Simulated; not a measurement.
# Pt2AgTl3, PBE: a self-consistent calculation at fixed positions

Program: an electronic-structure code (development build), plane waves with its own PAW datasets. The cell is a crystal's, with a point defect. It was generated, and needn't be a real material.

## Input

Lengths are in Å, energies in eV and positions fractional. Keys for the starting density, mixing and convergence are left out.

```yaml
crystal:
  lattice:
    - [-0.00511, -0.010495, 5.413074]
    - [3.512719, -3.5409, 2.710028]
    - [3.514397, 3.537468, -2.716652]
  atoms:
    - { symbol: Pt, position: [0.243223, 0.011433, 0.003555] }
    - { symbol: Pt, position: [0.762636, 0.98967, 0.015048] }
    - { symbol: Ag, position: [0.65491, 0.507734, 0.818707] }
    - { symbol: Tl, position: [0.149479, 0.174873, 0.493139] }
    - { symbol: Tl, position: [0.316351, 0.507105, 0.178746] }
    - { symbol: Tl, position: [0.827482, 0.824727, 0.486997] }
kpoints:
  mp_grid: { grid: [4, 4, 4], shift: [0.5, 0.5, 0.0] }
magnetization:
  spin_polarized: false
scf:
  occupations: { method: fermi_dirac }
  lower_state_search: "off"
hamiltonian:
  pseudopotentials: { kind: paw }
  xc: pbe
basis:
  ecutwfc: 420
```

## Result

- Free energy: -66968.9761 eV per cell, -11161.4960 eV per atom (its zero depends on the PAW datasets)
- Energy extrapolated to zero smearing: -66968.9341 eV per cell
- Valence electrons: 94
- k-points at the start of the run: 32
- Spin: not polarised

Electrons near each atom are the smooth valence density's integral over a sphere (radii in Å: Pt 1.40, Ag 1.40, Tl 1.40). The spheres may overlap, only waves up to 11 Å⁻¹ are summed, and the values aren't ionic charges.

| Atom | Electrons |
|---|---|
| Pt 1 | 16.93 |
| Pt 2 | 16.95 |
| Ag 3 | 17.93 |
| Tl 4 | 11.29 |
| Tl 5 | 11.27 |
| Tl 6 | 11.29 |

Long-wave Fourier components of the smooth valence density, as its integral over the cell times exp(-iG·r), in electrons:

| h k l | d, Å | Re | Im |
|---|---|---|---|
| 0 1 0 | 4.986 | 12.6 | 1.14 |
| 0 0 1 | 4.981 | 20.8 | 2.66 |
| 1 1 -1 | 4.306 | -6.23 | -5.40 |
| 1 0 -1 | 4.292 | 4.49 | 6.04 |
| 1 0 0 | 4.290 | -0.88 | 4.92 |
| 1 1 0 | 4.284 | 2.41 | -5.52 |
| 0 1 -1 | 3.534 | 8.08 | 7.75 |
| 0 1 1 | 3.514 | 8.12 | -7.00 |
| 1 1 -2 | 2.732 | -25.2 | 0.67 |
| 1 2 -1 | 2.731 | 20.7 | 4.47 |
| 1 -1 0 | 2.725 | 24.1 | -2.80 |
| 1 0 -2 | 2.723 | 24.3 | -0.06 |
| 1 0 1 | 2.721 | -22.1 | -3.09 |
| 1 2 0 | 2.721 | -22.4 | 4.02 |

This state isn't known to be the ground state.
